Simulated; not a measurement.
# Ni2F4, PBE0: a self-consistent calculation at fixed positions

Program: an electronic-structure code (development build), plane waves with its own PAW datasets. The cell is strained, with displaced atoms. It was generated, and needn't be a real material.

## Input

Lengths are in Å, energies in eV and positions fractional. Keys for the starting density, mixing and convergence are left out.

```yaml
crystal:
  lattice:
    - [4.640645, -0.000315, 0.026765]
    - [-0.000315, 4.61341, 0.034569]
    - [0.017751, 0.022927, 3.064067]
  atoms:
    - { symbol: Ni, position: [0.007134, 0.027468, 0.005106], spin: 2.0 }
    - { symbol: Ni, position: [0.487184, 0.496636, 0.482719], spin: -2.0 }
    - { symbol: F, position: [0.304789, 0.310898, 0.990095] }
    - { symbol: F, position: [0.219459, 0.800588, 0.507742] }
    - { symbol: F, position: [0.713675, 0.712786, 0.992654] }
    - { symbol: F, position: [0.812117, 0.207792, 0.502753] }
kpoints:
  mp_grid: { grid: [4, 4, 6], shift: [0, 0, 0] }
magnetization:
  spin_polarized: true
scf:
  occupations: { method: fermi_dirac }
hamiltonian:
  pseudopotentials: { kind: paw }
  xc: pbe0
basis:
  ecutwfc: 420
```

## Result

- Free energy: -14911.6730 eV per cell, -2485.2788 eV per atom (its zero depends on the PAW datasets)
- Energy extrapolated to zero smearing: -14911.6730 eV per cell
- Valence electrons: 64
- k-points at the start of the run: 52
- Spin: collinear
- Total spin moment of the cell: about 0.0 μB

Electrons near each atom are the smooth valence density's integral over a sphere (radii in Å: Ni 1.38, F 0.96). The spheres may overlap, only waves up to 11 Å⁻¹ are summed, and the values aren't ionic charges. The spin moments are the program's own, from other spheres that don't overlap.

| Atom | Electrons | Spin moment, μB |
|---|---|---|
| Ni 1 | 17.65 | 1.73 |
| Ni 2 | 17.71 | -1.72 |
| F 3 | 6.82 | -0.03 |
| F 4 | 6.79 | 0.02 |
| F 5 | 6.76 | -0.03 |
| F 6 | 6.79 | 0.04 |

Long-wave Fourier components of the smooth valence density, as its integral over the cell times exp(-iG·r), in electrons:

| h k l | d, Å | Re | Im |
|---|---|---|---|
| 1 0 0 | 4.640 | 0.08 | -2.06 |
| 0 1 0 | 4.613 | -0.42 | -2.73 |
| 1 -1 0 | 3.272 | 29.5 | 3.49 |
| 1 1 0 | 3.271 | 29.3 | -1.77 |
| 0 0 1 | 3.064 | 0.06 | -0.93 |
| 1 0 1 | 2.570 | 19.1 | 1.76 |
| 0 1 1 | 2.570 | 18.5 | -0.68 |
| 1 0 -1 | 2.543 | 18.8 | 0.02 |
| 0 1 -1 | 2.535 | 18.7 | -2.43 |
| 2 0 0 | 2.320 | 7.93 | 3.28 |
| 0 2 0 | 2.307 | 7.54 | -1.94 |
| 1 1 1 | 2.257 | -16.5 | -3.24 |
| 1 -1 -1 | 2.239 | 16.2 | 1.75 |
| 1 -1 1 | 2.234 | 16.5 | -1.00 |

This state isn't known to be the ground state.
